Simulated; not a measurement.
# S6Al4, a composed functional: a self-consistent calculation at fixed positions

Program: an electronic-structure code (development build), plane waves with its own PAW datasets. The cell is a known structure type with other elements put in, at an estimated volume. It was generated, and needn't be a real material.

## Input

Lengths are in Å, energies in eV and positions fractional. Keys for the starting density, mixing and convergence are left out.

```yaml
crystal:
  lattice:
    - [3.256444, 4.619067, 0.0]
    - [3.256444, -4.619067, 0.0]
    - [0.0, 0.0, -6.849849]
  atoms:
    - { symbol: S, position: [0.7892, 0.2108, 0.0] }
    - { symbol: S, position: [0.2108, 0.7892, 0.5] }
    - { symbol: Al, position: [0.1035, 0.8965, 0.0346] }
    - { symbol: Al, position: [0.8965, 0.1035, 0.5346] }
    - { symbol: S, position: [0.0545, 0.3849, 0.1449] }
    - { symbol: S, position: [0.9455, 0.6151, 0.6449] }
    - { symbol: S, position: [0.6151, 0.9455, 0.1449] }
    - { symbol: S, position: [0.3849, 0.0545, 0.6449] }
    - { symbol: Al, position: [0.5673, 0.4327, 0.3161] }
    - { symbol: Al, position: [0.4327, 0.5673, 0.8161] }
kpoints:
  mp_grid: { grid: [4, 4, 3], shift: [0.0, 0.0, 0.0] }
magnetization:
  spin_polarized: false
scf:
  occupations: { method: fermi_dirac, width: 0.118 }
  lower_state_search: "off"
hamiltonian:
  pseudopotentials: { kind: paw }
  xc:
    exchange: { pbe: { weight: 1.0, kappa: 0.535, mu: 0.2477 } }
    correlation: { pbe: { weight: 1.0, beta: 0.0885 } }
basis:
  ecutwfc: 420
```

## Result

- Free energy: -7550.3855 eV per cell, -755.0385 eV per atom (its zero depends on the PAW datasets)
- Energy extrapolated to zero smearing: -7550.3556 eV per cell
- Valence electrons: 48
- k-points at the start of the run: 14
- Spin: not polarised

Electrons near each atom are the smooth valence density's integral over a sphere (radii in Å: S 1.32, Al 1.40). The spheres may overlap, only waves up to 11 Å⁻¹ are summed, and the values aren't ionic charges.

| Atom | Electrons |
|---|---|
| S 1 | 6.42 |
| S 2 | 6.42 |
| Al 3 | 1.67 |
| Al 4 | 1.67 |
| S 5 | 5.81 |
| S 6 | 5.81 |
| S 7 | 5.81 |
| S 8 | 5.81 |
| Al 9 | 1.63 |
| Al 10 | 1.63 |

Long-wave Fourier components of the smooth valence density, as the integral over the cell of the density times exp(-iG·r), in electrons:

| h k l | d, Å | Re | Im |
|---|---|---|---|
| 0 1 0 | 5.323 | 3.65 | 0.00 |
| 1 0 0 | 5.323 | 3.65 | 0.00 |
| 1 -1 0 | 4.619 | -12.8 | 0.00 |
| 0 1 1 | 4.203 | -2.59 | -7.23 |
| 0 1 -1 | 4.203 | 2.59 | -7.23 |
| 1 0 1 | 4.203 | 2.59 | 7.23 |
| 1 0 -1 | 4.203 | -2.59 | 7.23 |
| 1 -1 1 | 3.830 | 8.10 | 9.74 |
| 1 -1 -1 | 3.830 | -8.10 | 9.74 |
| 0 0 2 | 3.425 | 3.45 | -11.8 |
| 1 1 0 | 3.256 | -2.62 | 0.00 |
| 0 1 2 | 2.880 | 1.82 | -1.54 |
| 0 1 -2 | 2.880 | 1.82 | 1.54 |
| 1 0 2 | 2.880 | 1.82 | -1.54 |

This state isn't known to be the ground state.
